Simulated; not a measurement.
# K2Zn2Sb2, r2SCAN: a self-consistent calculation at fixed positions

Program: an electronic-structure code (development build), plane waves with its own PAW datasets. The cell is disordered. It was generated, and needn't be a real material.

## Input

Lengths are in Å, energies in eV and positions fractional. Keys for the starting density, mixing and convergence are left out.

```yaml
crystal:
  lattice:
    - [5.768135, -0.016962, -1.060516]
    - [-0.204444, 5.934909, 0.092312]
    - [-0.580112, 0.164206, 5.779139]
  atoms:
    - { symbol: K, position: [0.718718, 0.886394, 0.567351] }
    - { symbol: K, position: [0.474241, 0.40855, 0.226914] }
    - { symbol: Zn, position: [0.035794, 0.329778, 0.474893] }
    - { symbol: Zn, position: [0.97568, 0.230635, 0.943225] }
    - { symbol: Sb, position: [0.130692, 0.84096, 0.288361] }
    - { symbol: Sb, position: [0.422609, 0.923298, 0.963649] }
kpoints:
  mp_grid: { grid: [3, 3, 3], shift: [0.0, 0.5, 0.5] }
magnetization:
  spin_polarized: false
scf:
  occupations: { method: fermi_dirac, width: 0.0354 }
  lower_state_search: "off"
hamiltonian:
  pseudopotentials: { kind: paw }
  xc: r2scan
basis:
  ecutwfc: 500
```

## Result

- Free energy: -22733.8252 eV per cell, -3788.9709 eV per atom (its zero depends on the PAW datasets)
- Energy extrapolated to zero smearing: -22733.8200 eV per cell
- Valence electrons: 72
- k-points at the start of the run: 14
- Spin: not polarised

Electrons near each atom are the smooth valence density's integral over a sphere (radii in Å: K 1.40, Zn 1.40, Sb 1.40). The spheres may overlap, only waves up to 11 Å⁻¹ are summed, and the values aren't ionic charges.

| Atom | Electrons |
|---|---|
| K 1 | 7.88 |
| K 2 | 7.88 |
| Zn 3 | 10.93 |
| Zn 4 | 10.95 |
| Sb 5 | 13.02 |
| Sb 6 | 13.07 |

Long-wave Fourier components of the smooth valence density, as the integral over the cell of the density times exp(-iG·r), in electrons:

| h k l | d, Å | Re | Im |
|---|---|---|---|
| 0 1 0 | 5.930 | 13.9 | -2.52 |
| 1 0 0 | 5.631 | 9.77 | -10.0 |
| 0 0 1 | 5.577 | 3.29 | -11.5 |
| 1 0 -1 | 4.660 | -0.54 | -3.58 |
| 0 1 1 | 4.141 | 13.5 | 2.62 |
| 1 -1 0 | 4.141 | -8.01 | 11.4 |
| 1 1 0 | 4.029 | 0.43 | -15.7 |
| 0 1 -1 | 3.989 | 3.80 | -6.73 |
| 1 -1 -1 | 3.764 | 6.97 | 0.94 |
| 1 1 -1 | 3.571 | -2.97 | 2.50 |
| 1 0 1 | 3.507 | -20.5 | -6.37 |
| 1 1 1 | 3.027 | 12.0 | -24.4 |
| 1 -1 1 | 3.010 | -21.4 | -5.65 |
| 0 2 0 | 2.965 | -8.60 | 29.6 |

This state isn't known to be the ground state.
